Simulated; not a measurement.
# ZnC2, PBE: a self-consistent calculation at fixed positions

Program: an electronic-structure code (development build), plane waves with its own PAW datasets. The cell is a known structure type with other elements put in, at an estimated volume. It was generated, and needn't be a real material.

## Input

Lengths are in Å, energies in eV and positions fractional. Keys for the starting density, mixing and convergence are left out.

```yaml
crystal:
  lattice:
    - [0.0, 2.82267, 0.0]
    - [2.82267, 0.0, 0.0]
    - [1.411335, 1.411335, -5.021605]
  atoms:
    - { symbol: Zn, position: [0.0, 0.0, 0.0] }
    - { symbol: C, position: [0.37, 0.37, 0.26] }
    - { symbol: C, position: [0.63, 0.63, 0.74] }
kpoints:
  mp_grid: { grid: [7, 7, 4], shift: [0.5, 0.5, 0.5] }
magnetization:
  spin_polarized: false
scf:
  occupations: { method: fermi_dirac }
  lower_state_search: "off"
hamiltonian:
  pseudopotentials: { kind: paw }
  xc: pbe
basis:
  ecutwfc: 420
```

## Result

- Free energy: -3811.3832 eV per cell, -1270.4611 eV per atom (its zero depends on the PAW datasets)
- Energy extrapolated to zero smearing: -3811.3469 eV per cell
- Valence electrons: 20
- k-points at the start of the run: 56
- Spin: not polarised

Electrons near each atom are the smooth valence density's integral over a sphere (radii in Å: Zn 1.40, C 1.06). The spheres may overlap, only waves up to 11 Å⁻¹ are summed, and the values aren't ionic charges.

| Atom | Electrons |
|---|---|
| Zn 1 | 11.33 |
| C 2 | 3.11 |
| C 3 | 3.11 |

Long-wave Fourier components of the smooth valence density, as its integral over the cell times exp(-iG·r), in electrons:

| h k l | d, Å | Re | Im |
|---|---|---|---|
| 0 0 1 | 5.022 | 9.81 | 0.00 |
| 0 1 0 | 2.717 | 5.30 | 0.00 |
| 0 1 1 | 2.717 | 5.30 | 0.00 |
| 1 0 0 | 2.717 | 5.30 | 0.00 |
| 1 0 1 | 2.717 | 5.30 | 0.00 |
| 0 0 2 | 2.511 | 4.22 | 0.00 |
| 0 1 2 | 2.158 | 8.69 | 0.00 |
| 0 1 -1 | 2.158 | 8.69 | 0.00 |
| 1 0 2 | 2.158 | 8.69 | 0.00 |
| 1 0 -1 | 2.158 | 8.69 | 0.00 |
| 1 1 1 | 1.996 | 8.39 | 0.00 |
| 1 -1 0 | 1.996 | 8.38 | 0.00 |
| 1 1 0 | 1.855 | 5.87 | 0.00 |
| 1 1 2 | 1.855 | 5.87 | 0.00 |

This state isn't known to be the ground state.
